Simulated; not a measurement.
# CH4, BLYP: a self-consistent calculation at fixed positions

Program: an electronic-structure code (development build), plane waves with its own PAW datasets. The system is an isolated atom, molecule or cluster in a periodic box.

## Input

Lengths are in Å, energies in eV and positions fractional. Keys for the starting density, mixing and convergence are left out.

```yaml
crystal:
  lattice:
    - [11.77237, 0.0, 0.0]
    - [0.0, 11.739664, 0.0]
    - [0.0, 0.0, 11.733049]
  atoms:
    - { symbol: C, position: [0.502491211, 0.497898157, 0.49628474] }
    - { symbol: H, position: [0.440506574, 0.461412834, 0.542748849] }
    - { symbol: H, position: [0.459075293, 0.558266172, 0.441982861] }
    - { symbol: H, position: [0.554830976, 0.441733828, 0.442178835] }
    - { symbol: H, position: [0.559493426, 0.553442555, 0.558017139] }
kpoints:
  mp_grid: { grid: [1, 1, 1], shift: [0.0, 0.0, 0.0] }
magnetization:
  spin_polarized: false
scf:
  occupations: { method: gaussian, width: 0.0432 }
  lower_state_search: "off"
hamiltonian:
  pseudopotentials: { kind: paw }
  xc: blyp
basis:
  ecutwfc: 420
```

## Result

- Free energy: -316.4457 eV per cell, -63.2891 eV per atom (its zero depends on the PAW datasets)
- Energy extrapolated to zero smearing: -316.4457 eV per cell
- Valence electrons: 8
- k-points at the start of the run: 1
- Spin: not polarised

Electrons near each atom are the smooth valence density's integral over a sphere (radii in Å: C 1.06, H 0.66). The spheres may overlap, only waves up to 11 Å⁻¹ are summed, and the values aren't ionic charges.

| Atom | Electrons |
|---|---|
| C 1 | 4.58 |
| H 2 | 0.99 |
| H 3 | 0.89 |
| H 4 | 0.85 |
| H 5 | 0.77 |

Long-wave Fourier components of the smooth valence density, as its integral over the cell times exp(-iG·r), in electrons:

| h k l | d, Å | Re | Im |
|---|---|---|---|
| 1 0 0 | 11.772 | -7.53 | 0.15 |
| 0 1 0 | 11.740 | -7.54 | 0.04 |
| 0 0 1 | 11.733 | -7.53 | -0.17 |
| 1 1 0 | 8.313 | 7.11 | -0.17 |
| 1 -1 0 | 8.313 | 7.10 | -0.10 |
| 1 0 1 | 8.310 | 7.08 | 0.05 |
| 1 0 -1 | 8.310 | 7.10 | -0.31 |
| 0 1 1 | 8.299 | 7.05 | 0.13 |
| 0 1 -1 | 8.299 | 7.14 | -0.17 |
| 1 1 1 | 6.783 | -6.65 | -0.13 |
| 1 1 -1 | 6.783 | -6.74 | 0.41 |
| 1 -1 1 | 6.783 | -6.72 | 0.05 |
| 1 -1 -1 | 6.783 | -6.66 | 0.13 |
| 2 0 0 | 5.886 | 6.29 | -0.24 |

This state isn't known to be the ground state.
